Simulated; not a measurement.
# BAgO2, a composed functional: a self-consistent calculation at fixed positions

Program: an electronic-structure code (development build), plane waves with its own PAW datasets. The cell is a known structure type with other elements put in, at an estimated volume. It was generated, and needn't be a real material.

## Input

Lengths are in Å, energies in eV and positions fractional. Keys for the starting density, mixing and convergence are left out.

```yaml
crystal:
  lattice:
    - [-1.74457, 3.052009, 2.561967]
    - [3.489141, 0.0, 0.0]
    - [1.74457, 3.052009, -2.561967]
  atoms:
    - { symbol: B, position: [0.4446, 0.4446, 0.5554] }
    - { symbol: Ag, position: [0.0, 0.0, 0.0] }
    - { symbol: O, position: [0.7448, 0.5747, 0.5954] }
    - { symbol: O, position: [0.4046, 0.5747, 0.2552] }
kpoints:
  mp_grid: { grid: [3, 4, 3], shift: [0, 0, 0] }
magnetization:
  spin_polarized: false
scf:
  occupations: { method: fermi_dirac }
hamiltonian:
  pseudopotentials: { kind: paw }
  xc:
    exchange: pbe
    correlation: pbe
    exx: [{ coeff: 0.251, omega: 1.17 }, { coeff: 0.043 }]
basis:
  ecutwfc: 420
```

## Result

The hybrid ran on the mesh above. Its free energy and density were then corrected to a 5×6×5 mesh, by adding the change that a PBE run showed between the two meshes.

- Free energy: -8880.9339 eV per cell, -2220.2335 eV per atom (its zero depends on the PAW datasets)
- Valence electrons: 34
- k-points at the start of the run: 14
- Spin: not polarised

Electrons near each atom are the smooth valence density's integral over a sphere (radii in Å: B 1.15, Ag 1.40, O 0.95). The spheres may overlap, only waves up to 11 Å⁻¹ are summed, and the values aren't ionic charges.

| Atom | Electrons |
|---|---|
| B 1 | 5.68 |
| Ag 2 | 17.78 |
| O 3 | 5.91 |
| O 4 | 5.91 |

Long-wave Fourier components of the smooth valence density, as the integral over the cell of the density times exp(-iG·r), in electrons:

| h k l | d, Å | Re | Im |
|---|---|---|---|
| 0 0 1 | 3.925 | 8.71 | -1.66 |
| 1 0 0 | 3.925 | 8.71 | 1.66 |
| 1 0 1 | 3.052 | 8.99 | 0.00 |
| 0 1 1 | 3.029 | 18.3 | 0.00 |
| 1 -1 0 | 3.029 | 18.3 | 0.00 |
| 0 1 0 | 2.884 | 3.34 | 3.52 |
| 1 -1 -1 | 2.884 | 3.34 | 3.52 |
| 1 0 -1 | 2.562 | 16.7 | -6.02 |
| 0 1 2 | 2.096 | 11.5 | 1.75 |
| 1 1 1 | 2.096 | 11.5 | -1.75 |
| 1 -1 1 | 2.096 | 11.5 | 1.75 |
| 2 -1 0 | 2.096 | 11.5 | -1.75 |
| 0 0 2 | 1.962 | 6.82 | -2.66 |
| 2 0 0 | 1.962 | 6.82 | 2.66 |

This state isn't known to be the ground state.
